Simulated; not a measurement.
# Ce2Cd2Cs2Se6, PBE: a self-consistent calculation at fixed positions

Program: an electronic-structure code (development build), plane waves with its own PAW datasets. The cell is disordered. It was generated, and needn't be a real material.

## Input

Lengths are in Å, energies in eV and positions fractional. Keys for the starting density, mixing and convergence are left out.

```yaml
crystal:
  lattice:
    - [7.192896, 0.531985, -0.480828]
    - [-1.083484, 7.599461, 0.859239]
    - [-0.266509, 0.489835, 7.497224]
  atoms:
    - { symbol: Ce, position: [0.993848, 0.78402, 0.291742] }
    - { symbol: Ce, position: [0.004244, 0.187863, 0.943253] }
    - { symbol: Cd, position: [0.140893, 0.927857, 0.676999] }
    - { symbol: Cd, position: [0.432713, 0.486745, 0.329011] }
    - { symbol: Cs, position: [0.861445, 0.267539, 0.414105] }
    - { symbol: Cs, position: [0.505174, 0.915383, 0.037517] }
    - { symbol: Se, position: [0.411652, 0.804427, 0.488388] }
    - { symbol: Se, position: [0.607839, 0.366395, 0.990538] }
    - { symbol: Se, position: [0.326789, 0.335326, 0.679684] }
    - { symbol: Se, position: [0.737249, 0.750812, 0.691285] }
    - { symbol: Se, position: [0.038056, 0.564649, 0.690234] }
    - { symbol: Se, position: [0.163924, 0.564045, 0.033804] }
kpoints:
  mp_grid: { grid: [3, 3, 3], shift: [0.0, 0.5, 0.5] }
magnetization:
  spin_polarized: false
scf:
  occupations: { method: fermi_dirac }
  lower_state_search: "off"
hamiltonian:
  pseudopotentials: { kind: paw }
  xc: pbe
basis:
  ecutwfc: 420
```

## Result

- Free energy: -73818.9603 eV per cell, -6151.5800 eV per atom (its zero depends on the PAW datasets)
- Energy extrapolated to zero smearing: -73818.5442 eV per cell
- Valence electrons: 178
- k-points at the start of the run: 14
- Spin: not polarised

Electrons near each atom are the smooth valence density's integral over a sphere (radii in Å: Ce 1.40, Cd 1.40, Cs 1.40, Se 1.40). The spheres may overlap, only waves up to 11 Å⁻¹ are summed, and the values aren't ionic charges.

| Atom | Electrons |
|---|---|
| Ce 1 | 9.27 |
| Ce 2 | 9.26 |
| Cd 3 | 18.69 |
| Cd 4 | 18.58 |
| Cs 5 | 6.70 |
| Cs 6 | 6.69 |
| Se 7 | 14.90 |
| Se 8 | 14.78 |
| Se 9 | 14.81 |
| Se 10 | 14.77 |
| Se 11 | 14.92 |
| Se 12 | 14.95 |

Long-wave Fourier components of the smooth valence density, as its integral over the cell times exp(-iG·r), in electrons:

| h k l | d, Å | Re | Im |
|---|---|---|---|
| 0 1 0 | 7.585 | -30.5 | 20.4 |
| 0 0 1 | 7.368 | -12.0 | 26.7 |
| 1 0 0 | 7.182 | 1.55 | -29.2 |
| 0 1 1 | 5.815 | -13.6 | -13.3 |
| 1 0 -1 | 5.377 | -1.00 | -11.2 |
| 1 -1 0 | 5.374 | 8.22 | -2.49 |
| 1 1 0 | 5.070 | 16.4 | 15.9 |
| 1 0 1 | 4.938 | 11.4 | 33.3 |
| 0 1 -1 | 4.878 | -5.10 | -34.5 |
| 1 -1 -1 | 4.789 | -28.2 | -8.78 |
| 1 1 1 | 4.291 | 6.54 | -15.3 |
| 1 1 -1 | 4.071 | -3.00 | 39.1 |
| 1 -1 1 | 4.000 | 3.18 | 5.97 |
| 0 2 0 | 3.793 | 0.32 | 30.9 |

This state isn't known to be the ground state.
